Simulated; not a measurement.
# Ca3Hg, r2SCAN: a self-consistent calculation at fixed positions

Program: an electronic-structure code (development build), plane waves with its own PAW datasets. The cell is a known structure type with other elements put in, then strained and with its atoms displaced. It was generated, and needn't be a real material.

## Input

Lengths are in Å, energies in eV and positions fractional. Keys for the starting density, mixing and convergence are left out.

```yaml
crystal:
  lattice:
    - [4.724882, -0.013655, 0.009516]
    - [-0.013655, 4.679099, 0.030668]
    - [0.009516, 0.030668, 4.73148]
  atoms:
    - { symbol: Ca, position: [0.991976, 0.482294, 0.502262] }
    - { symbol: Ca, position: [0.518481, 0.006403, 0.499803] }
    - { symbol: Ca, position: [0.492954, 0.508749, 0.99634] }
    - { symbol: Hg, position: [0.998904, 0.00106, 0.000981] }
kpoints:
  mp_grid: { grid: [4, 4, 4], shift: [0.0, 0.0, 0.0] }
magnetization:
  spin_polarized: false
scf:
  occupations: { method: fermi_dirac }
  lower_state_search: "off"
hamiltonian:
  pseudopotentials: { kind: paw }
  xc: r2scan
basis:
  ecutwfc: 500
```

## Result

- Free energy: -19293.2704 eV per cell, -4823.3176 eV per atom (its zero depends on the PAW datasets)
- Energy extrapolated to zero smearing: -19293.2099 eV per cell
- Valence electrons: 50
- k-points at the start of the run: 36
- Spin: not polarised

Electrons near each atom are the smooth valence density's integral over a sphere (radii in Å: Ca 1.40, Hg 1.40). The spheres may overlap, only waves up to 11 Å⁻¹ are summed, and the values aren't ionic charges.

| Atom | Electrons |
|---|---|
| Ca 1 | 8.51 |
| Ca 2 | 8.51 |
| Ca 3 | 8.50 |
| Hg 4 | 18.69 |

Long-wave Fourier components of the smooth valence density, as its integral over the cell times exp(-iG·r), in electrons:

| h k l | d, Å | Re | Im |
|---|---|---|---|
| 0 0 1 | 4.731 | 8.86 | 0.17 |
| 1 0 0 | 4.725 | 8.91 | 1.03 |
| 0 1 0 | 4.679 | 8.88 | -0.82 |
| 1 0 1 | 3.350 | 7.62 | -1.29 |
| 0 1 1 | 3.349 | 7.62 | 0.83 |
| 1 0 -1 | 3.336 | 7.60 | -1.03 |
| 1 -1 0 | 3.334 | 7.62 | 1.59 |
| 1 1 0 | 3.315 | 7.74 | -0.09 |
| 0 1 -1 | 3.305 | 7.55 | 1.44 |
| 1 -1 -1 | 2.734 | 26.6 | -0.01 |
| 1 1 1 | 2.730 | 26.5 | -0.04 |
| 1 -1 1 | 2.717 | 26.4 | -0.05 |
| 1 1 -1 | 2.700 | 26.2 | -0.01 |
| 0 0 2 | 2.366 | 23.3 | -0.03 |

This state isn't known to be the ground state.
